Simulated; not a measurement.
# Zr8Se4, a composed functional: a self-consistent calculation at fixed positions

Program: an electronic-structure code (development build), plane waves with its own PAW datasets. The cell is a known structure type with other elements put in, at an estimated volume. It was generated, and needn't be a real material.

## Input

Lengths are in Å, energies in eV and positions fractional. Keys for the starting density, mixing and convergence are left out.

```yaml
crystal:
  lattice:
    - [2.767023, 4.792622, 0.0]
    - [-2.767023, 4.792622, 0.0]
    - [0.0, 0.0, 9.087547]
  atoms:
    - { symbol: Zr, position: [0.827, 0.827, 0.25] }
    - { symbol: Zr, position: [0.173, 0.654, 0.75] }
    - { symbol: Zr, position: [0.346, 0.827, 0.25] }
    - { symbol: Zr, position: [0.173, 0.173, 0.75] }
    - { symbol: Zr, position: [0.827, 0.346, 0.25] }
    - { symbol: Zr, position: [0.654, 0.173, 0.75] }
    - { symbol: Zr, position: [0.0, 0.0, 0.0] }
    - { symbol: Zr, position: [0.0, 0.0, 0.5] }
    - { symbol: Se, position: [0.3333, 0.3334, 0.435] }
    - { symbol: Se, position: [0.6666, 0.6667, 0.935] }
    - { symbol: Se, position: [0.3333, 0.3334, 0.065] }
    - { symbol: Se, position: [0.6667, 0.6667, 0.565] }
kpoints:
  mp_grid: { grid: [4, 4, 2], shift: [0.0, 0.0, 0.0] }
magnetization:
  spin_polarized: false
scf:
  occupations: { method: methfessel_paxton, width: 0.2155 }
  lower_state_search: "off"
hamiltonian:
  pseudopotentials: { kind: paw }
  xc: { exchange: { rpbe: 0.25, b88: 0.75 }, correlation: pbesol }
basis:
  ecutwfc: 420
```

## Result

- Free energy: -55568.6292 eV per cell, -4630.7191 eV per atom (its zero depends on the PAW datasets)
- Energy extrapolated to zero smearing: -55568.6297 eV per cell
- Valence electrons: 160
- k-points at the start of the run: 14
- Spin: not polarised

Electrons near each atom are the smooth valence density's integral over a sphere (radii in Å: Zr 1.40, Se 1.40). The spheres may overlap, only waves up to 11 Å⁻¹ are summed, and the values aren't ionic charges.

| Atom | Electrons |
|---|---|
| Zr 1 | 10.51 |
| Zr 2 | 10.51 |
| Zr 3 | 10.51 |
| Zr 4 | 10.51 |
| Zr 5 | 10.51 |
| Zr 6 | 10.51 |
| Zr 7 | 10.50 |
| Zr 8 | 10.50 |
| Se 9 | 14.93 |
| Se 10 | 14.93 |
| Se 11 | 14.93 |
| Se 12 | 14.93 |

Long-wave Fourier components of the smooth valence density, as the integral over the cell of the density times exp(-iG·r), in electrons:

| h k l | d, Å | Re | Im |
|---|---|---|---|
| 0 1 0 | 4.793 | -2.59 | 0.01 |
| 1 1 0 | 4.793 | -2.58 | 0.00 |
| 1 0 0 | 4.793 | -2.58 | 0.00 |
| 0 0 2 | 4.544 | 1.71 | 0.00 |
| 0 1 1 | 4.239 | -2.18 | 0.01 |
| 0 1 -1 | 4.239 | 2.18 | -0.01 |
| 1 0 1 | 4.239 | -2.19 | -0.01 |
| 1 0 -1 | 4.239 | 2.17 | 0.00 |
| 1 1 1 | 4.239 | 2.19 | -0.01 |
| 1 1 -1 | 4.239 | -2.17 | 0.00 |
| 0 1 2 | 3.297 | -7.51 | 0.00 |
| 0 1 -2 | 3.297 | -7.51 | 0.00 |
| 1 0 2 | 3.297 | -7.50 | -0.01 |
| 1 0 -2 | 3.297 | -7.51 | 0.00 |

This state isn't known to be the ground state.
